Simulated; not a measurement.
# WOBr4, r2SCAN0: a self-consistent calculation at fixed positions

Program: an electronic-structure code (development build), plane waves with its own PAW datasets. The cell is a known structure type with other elements put in, at an estimated volume. It was generated, and needn't be a real material.

## Input

Lengths are in Å, energies in eV and positions fractional. Keys for the starting density, mixing and convergence are left out.

```yaml
crystal:
  lattice:
    - [0.0, 0.0, 4.16747]
    - [4.423047, -4.423047, 2.083735]
    - [4.423047, 4.423047, -2.083735]
  atoms:
    - { symbol: W, position: [0.0, 0.0, 0.0] }
    - { symbol: O, position: [0.545, 0.0, 0.0] }
    - { symbol: Br, position: [0.3373, 0.8085, 0.3253] }
    - { symbol: Br, position: [0.1458, 0.6747, 0.8085] }
    - { symbol: Br, position: [0.8205, 0.1915, 0.6747] }
    - { symbol: Br, position: [0.012, 0.3253, 0.1915] }
kpoints:
  mp_grid: { grid: [3, 2, 2], shift: [0, 0, 0] }
magnetization:
  spin_polarized: false
scf:
  occupations: { method: methfessel_paxton, width: 0.1197 }
hamiltonian:
  pseudopotentials: { kind: paw }
  xc: r2scan0
basis:
  ecutwfc: 500
```

## Result

The hybrid ran on the mesh above. Its free energy and density were then corrected to a 5×3×3 mesh, by adding the change that an r2SCAN run showed between the two meshes.

- Free energy: -22132.7659 eV per cell, -3688.7943 eV per atom (its zero depends on the PAW datasets)
- Valence electrons: 48
- k-points at the start of the run: 8
- Spin: not polarised

Electrons near each atom are the smooth valence density's integral over a sphere (radii in Å: W 1.40, O 0.95, Br 1.40). The spheres may overlap, only waves up to 11 Å⁻¹ are summed, and the values aren't ionic charges.

| Atom | Electrons |
|---|---|
| W 1 | 12.52 |
| O 2 | 5.66 |
| Br 3 | 6.17 |
| Br 4 | 6.17 |
| Br 5 | 6.17 |
| Br 6 | 6.17 |

Long-wave Fourier components of the smooth valence density, as its integral over the cell times exp(-iG·r), in electrons:

| h k l | d, Å | Re | Im |
|---|---|---|---|
| 0 0 1 | 6.255 | 16.1 | 0.00 |
| 0 1 0 | 6.255 | 16.1 | 0.00 |
| 0 1 1 | 4.423 | 11.9 | 0.00 |
| 0 1 -1 | 4.423 | 11.9 | 0.00 |
| 1 0 0 | 3.770 | 9.97 | -1.82 |
| 1 0 -1 | 3.770 | 9.97 | -1.82 |
| 1 1 0 | 3.770 | 9.97 | -1.82 |
| 1 1 -1 | 3.770 | 9.97 | -1.82 |
| 0 0 2 | 3.128 | 3.69 | 0.00 |
| 0 2 0 | 3.128 | 3.69 | 0.00 |
| 1 0 1 | 2.869 | 1.79 | 1.68 |
| 1 0 -2 | 2.869 | -5.23 | 5.45 |
| 1 1 1 | 2.869 | -5.23 | 5.45 |
| 1 1 -2 | 2.869 | 1.79 | 1.68 |

This state isn't known to be the ground state.
